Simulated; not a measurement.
# SmO6Ba2Re, PBE: a self-consistent calculation at fixed positions

Program: an electronic-structure code (development build), plane waves with its own PAW datasets. The cell is disordered. It was generated, and needn't be a real material.

## Input

Lengths are in Å, energies in eV and positions fractional. Keys for the starting density, mixing and convergence are left out.

```yaml
crystal:
  lattice:
    - [5.817764, 0.676594, -0.087267]
    - [-0.165055, 5.115479, -0.178376]
    - [-0.636328, 0.374845, 5.409583]
  atoms:
    - { symbol: Sm, position: [0.263445, 0.4863, 0.746158] }
    - { symbol: O, position: [0.604283, 0.465657, 0.518032] }
    - { symbol: O, position: [0.979949, 0.83778, 0.855237] }
    - { symbol: O, position: [0.356344, 0.400184, 0.19345] }
    - { symbol: O, position: [0.021282, 0.989326, 0.156106] }
    - { symbol: O, position: [0.433626, 0.836384, 0.977389] }
    - { symbol: O, position: [0.833745, 0.560074, 0.700718] }
    - { symbol: Ba, position: [0.532383, 0.968729, 0.417349] }
    - { symbol: Ba, position: [0.924368, 0.514819, 0.212281] }
    - { symbol: Re, position: [0.690567, 0.111064, 0.924043] }
kpoints:
  mp_grid: { grid: [3, 4, 4], shift: [0.5, 0.0, 0.0] }
magnetization:
  spin_polarized: false
scf:
  occupations: { method: fermi_dirac }
  lower_state_search: "off"
hamiltonian:
  pseudopotentials: { kind: paw }
  xc: pbe
basis:
  ecutwfc: 420
```

## Result

- Free energy: -34404.7315 eV per cell, -3440.4732 eV per atom (its zero depends on the PAW datasets)
- Energy extrapolated to zero smearing: -34404.2708 eV per cell
- Valence electrons: 87
- k-points at the start of the run: 26
- Spin: not polarised

Electrons near each atom are the smooth valence density's integral over a sphere (radii in Å: Sm 1.40, O 0.95, Ba 1.40, Re 1.40). The spheres may overlap, only waves up to 11 Å⁻¹ are summed, and the values aren't ionic charges.

| Atom | Electrons |
|---|---|
| Sm 1 | 13.73 |
| O 2 | 5.52 |
| O 3 | 5.49 |
| O 4 | 5.51 |
| O 5 | 5.49 |
| O 6 | 5.51 |
| O 7 | 5.50 |
| Ba 8 | 7.53 |
| Ba 9 | 7.54 |
| Re 10 | 13.43 |

Long-wave Fourier components of the smooth valence density, as its integral over the cell times exp(-iG·r), in electrons:

| h k l | d, Å | Re | Im |
|---|---|---|---|
| 1 0 0 | 5.790 | -5.67 | 4.88 |
| 0 0 1 | 5.412 | 13.0 | 9.20 |
| 0 1 0 | 5.097 | -7.08 | 0.48 |
| 1 0 -1 | 4.229 | 5.52 | 1.44 |
| 1 1 0 | 4.007 | 0.55 | 18.0 |
| 0 1 1 | 3.804 | 10.0 | -7.29 |
| 1 0 1 | 3.726 | 4.99 | -0.15 |
| 1 -1 0 | 3.667 | -4.18 | 4.89 |
| 0 1 -1 | 3.624 | 16.8 | 7.41 |
| 1 1 -1 | 3.299 | 15.8 | 7.82 |
| 1 -1 -1 | 3.212 | -0.43 | 10.5 |
| 1 1 1 | 3.147 | -4.87 | 9.72 |
| 2 0 0 | 2.895 | 0.06 | 4.27 |
| 1 -1 1 | 2.886 | -8.87 | 2.70 |

This state isn't known to be the ground state.
